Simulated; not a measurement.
# Zn12S11, r2SCAN: a self-consistent calculation at fixed positions

Program: an electronic-structure code (development build), plane waves with its own PAW datasets. The cell is a crystal's, with a point defect. It was generated, and needn't be a real material.

## Input

Lengths are in Å, energies in eV and positions fractional. Keys for the starting density, mixing and convergence are left out.

```yaml
crystal:
  lattice:
    - [0.0, 5.48333914, 5.48333914]
    - [5.48333914, 0.0, 5.48333914]
    - [8.22500872, 8.22500872, 0.0]
  atoms:
    - { symbol: Zn, position: [0.0, 0.0, 0.0] }
    - { symbol: Zn, position: [0.0, 0.0, 0.333333333] }
    - { symbol: Zn, position: [0.0, 0.0, 0.666666667] }
    - { symbol: Zn, position: [0.0, 0.5, 0.0] }
    - { symbol: Zn, position: [0.0, 0.5, 0.333333333] }
    - { symbol: Zn, position: [9.3492e-05, 0.499968836, 0.666645891], spin: 0.25 }
    - { symbol: Zn, position: [0.5, 0.0, 0.0] }
    - { symbol: Zn, position: [0.5, 0.0, 0.333333333] }
    - { symbol: Zn, position: [0.499968836, 9.3492e-05, 0.666645891], spin: 0.25 }
    - { symbol: Zn, position: [0.499968836, 0.499968836, 6.2328e-05], spin: 0.25 }
    - { symbol: Zn, position: [0.5, 0.5, 0.333333333] }
    - { symbol: Zn, position: [0.499968836, 0.499968836, 0.666645891], spin: 0.25 }
    - { symbol: S, position: [0.125, 0.125, 0.083333333] }
    - { symbol: S, position: [0.125, 0.125, 0.416666667] }
    - { symbol: S, position: [0.125, 0.125, 0.75] }
    - { symbol: S, position: [0.125, 0.625, 0.083333333] }
    - { symbol: S, position: [0.125, 0.625, 0.416666667] }
    - { symbol: S, position: [0.125, 0.625, 0.75] }
    - { symbol: S, position: [0.625, 0.125, 0.083333333] }
    - { symbol: S, position: [0.625, 0.125, 0.416666667] }
    - { symbol: S, position: [0.625, 0.125, 0.75] }
    - { symbol: S, position: [0.625, 0.625, 0.083333333] }
    - { symbol: S, position: [0.625, 0.625, 0.416666667] }
kpoints:
  mp_grid: { grid: [3, 3, 2], shift: [0.0, 0.0, 0.0] }
magnetization:
  spin_polarized: true
scf:
  occupations: { method: gaussian, width: 0.0268 }
hamiltonian:
  pseudopotentials: { kind: paw }
  xc: r2scan
basis:
  ecutwfc: 500
total_charge: 1
```

## Result

- Free energy: -49896.4825 eV per cell, -2169.4123 eV per atom (its zero depends on the PAW datasets)
- Energy extrapolated to zero smearing: -49896.4818 eV per cell
- Valence electrons: 209
- k-points at the start of the run: 8
- Spin: collinear

Electrons near each atom are the smooth valence density's integral over a sphere (radii in Å: Zn 1.40, S 1.32). The spheres may overlap, only waves up to 11 Å⁻¹ are summed, and the values aren't ionic charges. The spin moments are the program's own, from other spheres that don't overlap.

| Atom | Electrons | Spin moment, μB |
|---|---|---|
| Zn 1 | 11.33 | 0.00 |
| Zn 2 | 11.33 | 0.00 |
| Zn 3 | 11.33 | 0.00 |
| Zn 4 | 11.33 | 0.00 |
| Zn 5 | 11.33 | 0.00 |
| Zn 6 | 11.14 | 0.03 |
| Zn 7 | 11.33 | 0.00 |
| Zn 8 | 11.33 | 0.00 |
| Zn 9 | 11.14 | 0.03 |
| Zn 10 | 11.14 | 0.02 |
| Zn 11 | 11.32 | 0.01 |
| Zn 12 | 11.14 | 0.03 |
| S 13 | 5.41 | 0.00 |
| S 14 | 5.41 | 0.00 |
| S 15 | 5.39 | 0.02 |
| S 16 | 5.40 | 0.01 |
| S 17 | 5.40 | 0.01 |
| S 18 | 5.39 | 0.02 |
| S 19 | 5.40 | 0.01 |
| S 20 | 5.40 | 0.01 |
| S 21 | 5.39 | 0.02 |
| S 22 | 5.40 | 0.02 |
| S 23 | 5.40 | 0.02 |

Long-wave Fourier components of the smooth valence density, as its integral over the cell times exp(-iG·r), in electrons:

| h k l | d, Å | Re | Im |
|---|---|---|---|
| 0 0 1 | 9.497 | 0.00 | -5.69 |
| 1 1 1 | 6.716 | -5.24 | 0.01 |
| 1 0 1 | 6.332 | 3.60 | 3.60 |
| 0 1 1 | 6.332 | 3.60 | 3.60 |
| 0 1 0 | 6.332 | 3.69 | -3.66 |
| 1 0 0 | 6.332 | 3.69 | -3.66 |
| 1 1 2 | 5.483 | -0.03 | -4.86 |
| 1 1 0 | 5.483 | 0.00 | 4.80 |
| 0 0 2 | 4.749 | 4.61 | 0.04 |
| 0 1 2 | 4.607 | -3.07 | 3.08 |
| 1 0 2 | 4.607 | -3.07 | 3.08 |
| 0 1 -1 | 4.607 | -3.05 | -3.08 |
| 1 0 -1 | 4.607 | -3.05 | -3.08 |
| 1 1 3 | 3.877 | 3.72 | -0.01 |

This state isn't known to be the ground state.
